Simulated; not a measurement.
# Mo4B4Co4, a composed functional: a self-consistent calculation at fixed positions

Program: an electronic-structure code (development build), plane waves with its own PAW datasets. The cell is strained, with displaced atoms. It was generated, and needn't be a real material.

## Input

Lengths are in Å, energies in eV and positions fractional. Keys for the starting density, mixing and convergence are left out.

```yaml
crystal:
  lattice:
    - [5.635723, 0.01311, 0.004559]
    - [0.007381, 3.1763, 0.002868]
    - [0.005268, 0.005887, 6.539738]
  atoms:
    - { symbol: Mo, position: [0.008294, 0.253557, 0.164959] }
    - { symbol: Mo, position: [0.474148, 0.761391, 0.676203] }
    - { symbol: Mo, position: [0.506001, 0.281996, 0.305574] }
    - { symbol: Mo, position: [0.969921, 0.802953, 0.834133] }
    - { symbol: B, position: [0.266941, 0.229883, 0.854192] }
    - { symbol: B, position: [0.21284, 0.766898, 0.373316] }
    - { symbol: B, position: [0.735244, 0.248774, 0.633927] }
    - { symbol: B, position: [0.754657, 0.695653, 0.125567] }
    - { symbol: Co, position: [0.136943, 0.305182, 0.544247] }
    - { symbol: Co, position: [0.336375, 0.706598, 0.019902] }
    - { symbol: Co, position: [0.645524, 0.222409, 0.935423] }
    - { symbol: Co, position: [0.842745, 0.748258, 0.429363] }
kpoints:
  mp_grid: { grid: [3, 6, 3], shift: [0.5, 0.0, 0.0] }
magnetization:
  spin_polarized: false
scf:
  occupations: { method: cold, width: 0.2353 }
  lower_state_search: "off"
hamiltonian:
  pseudopotentials: { kind: paw }
  xc:
    exchange: { pbe: { weight: 1.0, kappa: 1.204, mu: 0.19 } }
    correlation: lyp
basis:
  ecutwfc: 420
```

## Result

- Free energy: -40842.3410 eV per cell, -3403.5284 eV per atom (its zero depends on the PAW datasets)
- Energy extrapolated to zero smearing: -40842.3543 eV per cell
- Valence electrons: 136
- k-points at the start of the run: 28
- Spin: not polarised

Electrons near each atom are the smooth valence density's integral over a sphere (radii in Å: Mo 1.40, B 1.15, Co 1.39). The spheres may overlap, only waves up to 11 Å⁻¹ are summed, and the values aren't ionic charges.

| Atom | Electrons |
|---|---|
| Mo 1 | 13.33 |
| Mo 2 | 13.27 |
| Mo 3 | 13.02 |
| Mo 4 | 13.22 |
| B 5 | 3.49 |
| B 6 | 3.29 |
| B 7 | 3.25 |
| B 8 | 3.47 |
| Co 9 | 17.75 |
| Co 10 | 17.88 |
| Co 11 | 17.96 |
| Co 12 | 17.70 |

Long-wave Fourier components of the smooth valence density, as the integral over the cell of the density times exp(-iG·r), in electrons:

| h k l | d, Å | Re | Im |
|---|---|---|---|
| 0 0 1 | 6.540 | 3.33 | 1.60 |
| 1 0 0 | 5.636 | 1.27 | 0.40 |
| 1 0 1 | 4.273 | -11.9 | -4.25 |
| 1 0 -1 | 4.266 | -15.9 | 3.08 |
| 0 0 2 | 3.270 | 21.1 | 8.22 |
| 0 1 0 | 3.176 | -4.57 | 0.09 |
| 0 1 1 | 2.859 | -3.11 | 4.29 |
| 0 1 -1 | 2.855 | 10.9 | -5.05 |
| 1 0 2 | 2.830 | -17.2 | -6.42 |
| 1 0 -2 | 2.826 | 22.6 | -3.08 |
| 2 0 0 | 2.818 | 7.38 | 1.36 |
| 1 1 0 | 2.773 | 1.21 | 7.60 |
| 1 -1 0 | 2.762 | 0.19 | 6.55 |
| 2 0 1 | 2.589 | 7.23 | 2.01 |

This state isn't known to be the ground state. Spin polarisation was switched off, and a magnetic state may lie much lower.
